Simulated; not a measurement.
# S2CuSc, a composed functional: a self-consistent calculation at fixed positions

Program: an electronic-structure code (development build), plane waves with its own PAW datasets. The cell is strained, with displaced atoms. It was generated, and needn't be a real material.

## Input

Lengths are in Å, energies in eV and positions fractional. Keys for the starting density, mixing and convergence are left out.

```yaml
crystal:
  lattice:
    - [1.857988, 3.188615, 0.014705]
    - [-1.789679, 3.149177, -0.038711]
    - [0.08725, -0.022639, 5.932071]
  atoms:
    - { symbol: S, position: [0.397983, 0.304657, 0.761556] }
    - { symbol: S, position: [0.607236, 0.711179, 0.249985] }
    - { symbol: Cu, position: [0.265734, 0.339757, 0.393511] }
    - { symbol: Sc, position: [0.910201, 0.986936, 0.972907] }
kpoints:
  mp_grid: { grid: [4, 4, 2], shift: [0, 0, 0] }
magnetization:
  spin_polarized: false
scf:
  occupations: { method: fermi_dirac }
hamiltonian:
  pseudopotentials: { kind: paw }
  xc:
    exchange: pbe
    correlation: pbe
    exx: { coeff: 0.391, omega: 0.26 }
basis:
  ecutwfc: 420
```

## Result

The hybrid ran on the mesh above. Its free energy and density were then corrected to a 6×6×3 mesh, by adding the change that a PBE run showed between the two meshes.

- Free energy: -10570.4639 eV per cell, -2642.6160 eV per atom (its zero depends on the PAW datasets)
- Valence electrons: 42
- k-points at the start of the run: 20
- Spin: not polarised

Electrons near each atom are the smooth valence density's integral over a sphere (radii in Å: S 1.32, Cu 1.40, Sc 1.40). The spheres may overlap, only waves up to 11 Å⁻¹ are summed, and the values aren't ionic charges.

| Atom | Electrons |
|---|---|
| S 1 | 5.72 |
| S 2 | 5.68 |
| Cu 3 | 18.98 |
| Sc 4 | 9.86 |

Long-wave Fourier components of the smooth valence density, as the integral over the cell of the density times exp(-iG·r), in electrons:

| h k l | d, Å | Re | Im |
|---|---|---|---|
| 0 0 1 | 5.930 | -4.43 | -9.36 |
| 1 0 0 | 3.190 | -0.71 | -11.3 |
| 1 1 0 | 3.168 | -8.71 | 13.3 |
| 0 1 0 | 3.131 | -3.17 | -12.0 |
| 0 0 2 | 2.965 | 3.99 | 16.7 |
| 1 0 1 | 2.835 | -0.64 | 15.8 |
| 1 1 -1 | 2.804 | 12.9 | -11.2 |
| 0 1 -1 | 2.803 | 14.6 | 4.25 |
| 1 1 1 | 2.785 | 13.7 | 4.93 |
| 1 0 -1 | 2.784 | 12.2 | 12.4 |
| 0 1 1 | 2.736 | 8.33 | 15.0 |
| 1 0 2 | 2.196 | 16.5 | -0.71 |
| 0 1 -2 | 2.185 | -6.89 | 2.88 |
| 1 1 -2 | 2.174 | 10.6 | 12.4 |

This state isn't known to be the ground state.
